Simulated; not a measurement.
# AgCrSe2, PBEsol +U: a self-consistent calculation at fixed positions

Program: an electronic-structure code (development build), plane waves with its own PAW datasets. The cell is strained, with displaced atoms. It was generated, and needn't be a real material.

## Input

Lengths are in Å, energies in eV and positions fractional. Keys for the starting density, mixing and convergence are left out.

```yaml
crystal:
  lattice:
    - [1.949003, 3.13163, -0.002938]
    - [-1.80198, 3.046746, 0.019875]
    - [-1.894315, 1.005856, 7.103112]
  atoms:
    - { symbol: Ag, position: [0.134803, 0.748834, 0.447729] }
    - { symbol: Cr, position: [0.013605, 0.992419, 0.007774] }
    - { symbol: Se, position: [0.245974, 0.483439, 0.802229] }
    - { symbol: Se, position: [0.722584, 0.541987, 0.203876] }
kpoints:
  mp_grid: { grid: [6, 6, 3], shift: [0.5, 0.5, 0.5] }
magnetization:
  spin_polarized: true
scf:
  occupations: { method: fermi_dirac }
hamiltonian:
  pseudopotentials: { kind: paw }
  xc: pbesol
  hubbard:
    projectors: all-electron-ortho-atomic
    sites: [{ species: Cr, l: d, u_eff: 2.22 }]
    double_counting: amf
basis:
  ecutwfc: 420
```

## Result

- Free energy: -21721.2948 eV per cell, -5430.3237 eV per atom (its zero depends on the PAW datasets)
- Energy extrapolated to zero smearing: -21721.2924 eV per cell
- Valence electrons: 65
- k-points at the start of the run: 54
- Spin: collinear
- Total spin moment of the cell: about 3.0 μB

Electrons near each atom are the smooth valence density's integral over a sphere (radii in Å: Ag 1.40, Cr 1.40, Se 1.40). The spheres may overlap, only waves up to 11 Å⁻¹ are summed, and the values aren't ionic charges. The spin moments are the program's own, from other spheres that don't overlap.

| Atom | Electrons | Spin moment, μB |
|---|---|---|
| Ag 1 | 18.02 | 0.02 |
| Cr 2 | 13.29 | 2.53 |
| Se 3 | 15.10 | 0.01 |
| Se 4 | 15.19 | 0.03 |

Eigenvalues of the Hubbard occupation matrices (spin up; spin down):

- Cr 2 3d: 0.42 0.44 0.98 0.98 0.98; 0.09 0.10 0.11 0.35 0.39

Long-wave Fourier components of the smooth valence density, as its integral over the cell times exp(-iG·r), in electrons:

| h k l | d, Å | Re | Im |
|---|---|---|---|
| 0 0 1 | 7.088 | 5.24 | -6.39 |
| 0 0 2 | 3.544 | 1.81 | 8.32 |
| 1 0 0 | 3.230 | 16.9 | -10.9 |
| 1 0 -1 | 3.134 | -17.0 | 9.07 |
| 0 1 1 | 3.112 | 11.1 | -11.9 |
| 1 1 0 | 3.052 | 16.5 | 8.12 |
| 0 1 0 | 3.000 | -12.1 | 14.8 |
| 1 1 1 | 2.969 | -18.1 | -11.7 |
| 1 0 1 | 2.777 | 17.5 | 6.21 |
| 0 1 2 | 2.719 | 19.8 | 6.61 |
| 1 1 -1 | 2.663 | 16.2 | -3.71 |
| 1 0 -2 | 2.603 | -0.94 | -12.6 |
| 0 1 -1 | 2.510 | -4.35 | -8.99 |
| 1 1 2 | 2.505 | 0.80 | 9.76 |

This state isn't known to be the ground state.
